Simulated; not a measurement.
# FeNiS4Cu2, a composed functional: a self-consistent calculation at fixed positions

Program: an electronic-structure code (development build), plane waves with its own PAW datasets. The cell is a known structure type with other elements put in, then strained and with its atoms displaced. It was generated, and needn't be a real material.

## Input

Lengths are in Å, energies in eV and positions fractional. Keys for the starting density, mixing and convergence are left out.

```yaml
crystal:
  lattice:
    - [0.015638, 5.115175, 0.006047]
    - [5.120674, 0.015638, -0.026805]
    - [2.594956, 2.559361, -5.152323]
  atoms:
    - { symbol: Fe, position: [0.499769, 0.452235, 0.024186] }
    - { symbol: Ni, position: [0.026964, 0.020972, 0.982296] }
    - { symbol: S, position: [0.375875, 0.363806, 0.74409] }
    - { symbol: S, position: [0.626335, 0.136063, 0.248239] }
    - { symbol: S, position: [0.933865, 0.882816, 0.721174] }
    - { symbol: S, position: [0.106409, 0.592605, 0.297651] }
    - { symbol: Cu, position: [0.75211, 0.283971, 0.481986] }
    - { symbol: Cu, position: [0.216259, 0.73894, 0.520321] }
kpoints:
  mp_grid: { grid: [4, 4, 4], shift: [0.5, 0.5, 0.0] }
magnetization:
  spin_polarized: false
scf:
  occupations: { method: methfessel_paxton, width: 0.0158 }
  lower_state_search: "off"
hamiltonian:
  pseudopotentials: { kind: paw }
  xc: { exchange: r2scan, correlation: pbe }
basis:
  ecutwfc: 500
```

## Result

- Free energy: -27214.4976 eV per cell, -3401.8122 eV per atom (its zero depends on the PAW datasets)
- Energy extrapolated to zero smearing: -27214.4976 eV per cell
- Valence electrons: 96
- k-points at the start of the run: 32
- Spin: not polarised

Electrons near each atom are the smooth valence density's integral over a sphere (radii in Å: Fe 1.40, Ni 1.38, S 1.32, Cu 1.40). The spheres may overlap, only waves up to 11 Å⁻¹ are summed, and the values aren't ionic charges.

| Atom | Electrons |
|---|---|
| Fe 1 | 15.85 |
| Ni 2 | 17.82 |
| S 3 | 5.74 |
| S 4 | 5.75 |
| S 5 | 5.83 |
| S 6 | 5.78 |
| Cu 7 | 19.24 |
| Cu 8 | 19.50 |

Long-wave Fourier components of the smooth valence density, as its integral over the cell times exp(-iG·r), in electrons:

| h k l | d, Å | Re | Im |
|---|---|---|---|
| 0 0 1 | 5.142 | -6.36 | 0.06 |
| 0 1 1 | 4.603 | 3.05 | -2.56 |
| 1 0 0 | 4.584 | 6.93 | -3.17 |
| 1 0 1 | 4.575 | 2.69 | 2.37 |
| 0 1 0 | 4.565 | -2.48 | -6.96 |
| 1 1 1 | 3.630 | -4.17 | -1.23 |
| 1 -1 0 | 3.608 | -4.43 | -10.9 |
| 1 1 2 | 2.973 | 53.1 | -10.9 |
| 1 -1 -1 | 2.966 | 52.0 | -8.36 |
| 1 1 0 | 2.958 | 51.8 | 9.93 |
| 1 -1 1 | 2.941 | 52.8 | 10.6 |
| 0 1 2 | 2.862 | 4.65 | 0.34 |
| 1 0 -1 | 2.851 | -6.68 | -6.12 |
| 1 0 2 | 2.844 | -0.07 | 4.53 |

This state isn't known to be the ground state.
